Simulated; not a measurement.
# Co5Y, a composed functional: a self-consistent calculation at fixed positions

Program: an electronic-structure code (development build), plane waves with its own PAW datasets. The cell is a known structure type with other elements put in, then strained and with its atoms displaced. It was generated, and needn't be a real material.

## Input

Lengths are in Å, energies in eV and positions fractional. Keys for the starting density, mixing and convergence are left out.

```yaml
crystal:
  lattice:
    - [4.914005, 0.069694, 0.036284]
    - [-2.396646, 4.123611, -0.077435]
    - [0.029659, -0.055964, 3.97254]
  atoms:
    - { symbol: Co, position: [0.471907, 0.017538, 0.503322] }
    - { symbol: Co, position: [0.458655, 0.492868, 0.532568] }
    - { symbol: Co, position: [0.046416, 0.559576, 0.492824] }
    - { symbol: "Y", position: [0.016662, 0.036376, 0.990271] }
    - { symbol: Co, position: [0.337645, 0.713225, 0.985387] }
    - { symbol: Co, position: [0.716921, 0.358429, 0.002265] }
kpoints:
  mp_grid: { grid: [4, 4, 5], shift: [0.0, 0.0, 0.5] }
magnetization:
  spin_polarized: false
scf:
  occupations: { method: fermi_dirac }
  lower_state_search: "off"
hamiltonian:
  pseudopotentials: { kind: paw }
  xc: { exchange: b88, correlation: lyp }
basis:
  ecutwfc: 420
```

## Result

- Free energy: -29532.3507 eV per cell, -4922.0584 eV per atom (its zero depends on the PAW datasets)
- Energy extrapolated to zero smearing: -29532.1378 eV per cell
- Valence electrons: 96
- k-points at the start of the run: 42
- Spin: not polarised

Electrons near each atom are the smooth valence density's integral over a sphere (radii in Å: Co 1.39, Y 1.40). The spheres may overlap, only waves up to 11 Å⁻¹ are summed, and the values aren't ionic charges.

| Atom | Electrons |
|---|---|
| Co 1 | 17.13 |
| Co 2 | 17.00 |
| Co 3 | 17.18 |
| Y 4 | 9.06 |
| Co 5 | 17.13 |
| Co 6 | 16.89 |

Long-wave Fourier components of the smooth valence density, as its integral over the cell times exp(-iG·r), in electrons:

| h k l | d, Å | Re | Im |
|---|---|---|---|
| 1 0 0 | 4.284 | -17.7 | -9.43 |
| 1 -1 0 | 4.176 | -26.3 | -2.35 |
| 0 1 0 | 4.156 | -18.9 | 4.23 |
| 0 0 1 | 3.971 | -6.94 | 4.09 |
| 1 -1 1 | 2.918 | -0.70 | 4.03 |
| 1 0 -1 | 2.914 | 6.41 | 13.5 |
| 0 1 -1 | 2.913 | 6.48 | 0.20 |
| 1 0 1 | 2.910 | 9.85 | 6.51 |
| 1 -1 -1 | 2.839 | 2.16 | -0.76 |
| 0 1 1 | 2.831 | 4.63 | -2.93 |
| 2 -1 0 | 2.456 | 13.9 | -0.18 |
| 1 1 0 | 2.444 | 15.0 | -0.40 |
| 1 -2 0 | 2.384 | 12.7 | 5.83 |
| 2 0 0 | 2.142 | 15.9 | 7.16 |

This state isn't known to be the ground state.
